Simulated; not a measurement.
# DyB2Os3, r2SCAN: a self-consistent calculation at fixed positions

Program: an electronic-structure code (development build), plane waves with its own PAW datasets. The cell is a known structure type with other elements put in, then strained and with its atoms displaced. It was generated, and needn't be a real material.

## Input

Lengths are in Å, energies in eV and positions fractional. Keys for the starting density, mixing and convergence are left out.

```yaml
crystal:
  lattice:
    - [5.040112, -0.002142, 0.088627]
    - [-2.521911, 4.444951, -0.123144]
    - [0.053092, -0.054528, 3.152592]
  atoms:
    - { symbol: Dy, position: [0.992801, 0.015398, 0.99708] }
    - { symbol: B, position: [0.333995, 0.662998, 0.990679] }
    - { symbol: B, position: [0.669995, 0.336241, 0.001327] }
    - { symbol: Os, position: [0.509719, 0.006468, 0.506006] }
    - { symbol: Os, position: [0.508937, 0.513367, 0.506969] }
    - { symbol: Os, position: [0.984262, 0.49165, 0.494441] }
kpoints:
  mp_grid: { grid: [4, 4, 6], shift: [0.5, 0.0, 0.5] }
magnetization:
  spin_polarized: false
scf:
  occupations: { method: fermi_dirac }
  lower_state_search: standard
hamiltonian:
  pseudopotentials: { kind: paw }
  xc: r2scan
basis:
  ecutwfc: 500
```

## Result

- Free energy: -45119.3618 eV per cell, -7519.8936 eV per atom (its zero depends on the PAW datasets)
- Energy extrapolated to zero smearing: -45119.2239 eV per cell
- Valence electrons: 74
- k-points at the start of the run: 48
- Spin: not polarised

Electrons near each atom are the smooth valence density's integral over a sphere (radii in Å: Dy 1.40, B 1.15, Os 1.40). The spheres may overlap, only waves up to 11 Å⁻¹ are summed, and the values aren't ionic charges.

| Atom | Electrons |
|---|---|
| Dy 1 | 18.19 |
| B 2 | 3.53 |
| B 3 | 3.68 |
| Os 4 | 15.69 |
| Os 5 | 15.77 |
| Os 6 | 15.77 |

Long-wave Fourier components of the smooth valence density, as its integral over the cell times exp(-iG·r), in electrons:

| h k l | d, Å | Re | Im |
|---|---|---|---|
| 0 1 0 | 4.442 | 1.39 | -1.66 |
| 1 0 0 | 4.382 | 1.49 | 3.38 |
| 1 -1 0 | 4.382 | 1.41 | 2.29 |
| 0 0 1 | 3.150 | -12.6 | 0.78 |
| 1 -1 1 | 2.617 | 17.8 | 2.11 |
| 0 1 -1 | 2.613 | 17.9 | -1.43 |
| 1 0 1 | 2.573 | 17.7 | -1.88 |
| 1 1 0 | 2.553 | 5.47 | -2.03 |
| 1 -2 0 | 2.553 | 5.16 | 1.51 |
| 1 0 -1 | 2.542 | 17.4 | -0.40 |
| 0 1 1 | 2.528 | 17.1 | -0.61 |
| 2 -1 0 | 2.519 | 5.22 | 0.46 |
| 1 -1 -1 | 2.502 | 17.2 | 1.05 |
| 0 2 0 | 2.221 | 27.0 | -2.72 |

This state isn't known to be the ground state.
